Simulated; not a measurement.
# OsHf, r2SCAN: a self-consistent calculation at fixed positions

Program: an electronic-structure code (development build), plane waves with its own PAW datasets. The cell matches entry 1523505 of the Crystallography Open Database, at 1.006 times its volume per atom.

## Input

Lengths are in Å, energies in eV and positions fractional. Keys for the starting density, mixing and convergence are left out.

```yaml
crystal:
  lattice:
    - [3.245093, 0.0, 0.0]
    - [0.0, 3.245093, 0.0]
    - [0.0, 0.0, 3.245093]
  atoms:
    - { symbol: Os, position: [0.5, 0.5, 0.5] }
    - { symbol: Hf, position: [0.0, 0.0, 0.0] }
kpoints:
  mp_grid: { grid: [6, 6, 6], shift: [0.0, 0.0, 0.0] }
magnetization:
  spin_polarized: false
scf:
  occupations: { method: fermi_dirac }
  lower_state_search: "off"
hamiltonian:
  pseudopotentials: { kind: paw }
  xc: r2scan
basis:
  ecutwfc: 500
```

## Result

- Free energy: -27132.2087 eV per cell, -13566.1044 eV per atom (its zero depends on the PAW datasets)
- Energy extrapolated to zero smearing: -27132.2041 eV per cell
- Valence electrons: 42
- k-points at the start of the run: 20
- Spin: not polarised

Electrons near each atom are the smooth valence density's integral over a sphere (radii in Å: Os 1.40, Hf 1.40). The spheres may overlap, only waves up to 11 Å⁻¹ are summed, and the values aren't ionic charges.

| Atom | Electrons |
|---|---|
| Os 1 | 14.95 |
| Hf 2 | 24.18 |

Long-wave Fourier components of the smooth valence density, as its integral over the cell times exp(-iG·r), in electrons:

| h k l | d, Å | Re | Im |
|---|---|---|---|
| 0 0 1 | 3.245 | 8.44 | 0.00 |
| 0 1 0 | 3.245 | 8.44 | 0.00 |
| 1 0 0 | 3.245 | 8.44 | 0.00 |
| 0 1 1 | 2.295 | 20.4 | 0.00 |
| 0 1 -1 | 2.295 | 20.4 | 0.00 |
| 1 0 1 | 2.295 | 20.4 | 0.00 |
| 1 0 -1 | 2.295 | 20.4 | 0.00 |
| 1 1 0 | 2.295 | 20.4 | 0.00 |
| 1 -1 0 | 2.295 | 20.4 | 0.00 |
| 1 1 1 | 1.874 | 6.79 | 0.00 |
| 1 1 -1 | 1.874 | 6.79 | 0.00 |
| 1 -1 1 | 1.874 | 6.79 | 0.00 |
| 1 -1 -1 | 1.874 | 6.79 | 0.00 |
| 0 0 2 | 1.623 | 12.2 | 0.00 |

This state isn't known to be the ground state.
